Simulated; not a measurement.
# YO6ReGa2, r2SCAN: a self-consistent calculation at fixed positions

Program: an electronic-structure code (development build), plane waves with its own PAW datasets. The cell is a known structure type with other elements put in, at an estimated volume. It was generated, and needn't be a real material.

## Input

Lengths are in Å, energies in eV and positions fractional. Keys for the starting density, mixing and convergence are left out.

```yaml
crystal:
  lattice:
    - [0.0, 3.889653, 3.889653]
    - [3.889653, 0.0, 3.889653]
    - [3.889653, 3.889653, 0.0]
  atoms:
    - { symbol: "Y", position: [0.5, 0.5, 0.5] }
    - { symbol: O, position: [0.75, 0.25, 0.25] }
    - { symbol: O, position: [0.25, 0.75, 0.25] }
    - { symbol: O, position: [0.25, 0.75, 0.75] }
    - { symbol: O, position: [0.75, 0.25, 0.75] }
    - { symbol: O, position: [0.25, 0.25, 0.75] }
    - { symbol: O, position: [0.75, 0.75, 0.25] }
    - { symbol: Re, position: [0.0, 0.0, 0.0] }
    - { symbol: Ga, position: [0.25, 0.25, 0.25] }
    - { symbol: Ga, position: [0.75, 0.75, 0.75] }
kpoints:
  mp_grid: { grid: [4, 4, 4], shift: [0.0, 0.0, 0.0] }
magnetization:
  spin_polarized: false
scf:
  occupations: { method: cold, width: 0.0323 }
  lower_state_search: "off"
hamiltonian:
  pseudopotentials: { kind: paw }
  xc: r2scan
basis:
  ecutwfc: 500
```

## Result

- Free energy: -25730.1152 eV per cell, -2573.0115 eV per atom (its zero depends on the PAW datasets)
- Energy extrapolated to zero smearing: -25730.1152 eV per cell
- Valence electrons: 88
- k-points at the start of the run: 8
- Spin: not polarised

Electrons near each atom are the smooth valence density's integral over a sphere (radii in Å: Y 1.40, O 0.95, Re 1.40, Ga 1.40). The spheres may overlap, only waves up to 11 Å⁻¹ are summed, and the values aren't ionic charges.

| Atom | Electrons |
|---|---|
| Y 1 | 10.63 |
| O 2 | 5.80 |
| O 3 | 5.80 |
| O 4 | 5.80 |
| O 5 | 5.80 |
| O 6 | 5.80 |
| O 7 | 5.80 |
| Re 8 | 14.34 |
| Ga 9 | 11.59 |
| Ga 10 | 11.59 |

Long-wave Fourier components of the smooth valence density, as its integral over the cell times exp(-iG·r), in electrons:

| h k l | d, Å | Re | Im |
|---|---|---|---|
| 0 0 1 | 4.491 | 3.21 | 0.00 |
| 0 1 0 | 4.491 | 3.21 | 0.00 |
| 1 0 0 | 4.491 | 3.21 | 0.00 |
| 1 1 1 | 4.491 | 3.21 | 0.00 |
| 0 1 1 | 3.890 | 6.69 | 0.00 |
| 1 0 1 | 3.890 | 6.69 | 0.00 |
| 1 1 0 | 3.890 | 6.69 | 0.00 |
| 0 1 -1 | 2.750 | 20.8 | 0.00 |
| 1 0 -1 | 2.750 | 20.8 | 0.00 |
| 1 1 2 | 2.750 | 20.8 | 0.00 |
| 1 2 1 | 2.750 | 20.8 | 0.00 |
| 1 -1 0 | 2.750 | 20.8 | 0.00 |
| 2 1 1 | 2.750 | 20.8 | 0.00 |
| 0 1 2 | 2.345 | 1.98 | 0.00 |

This state isn't known to be the ground state.
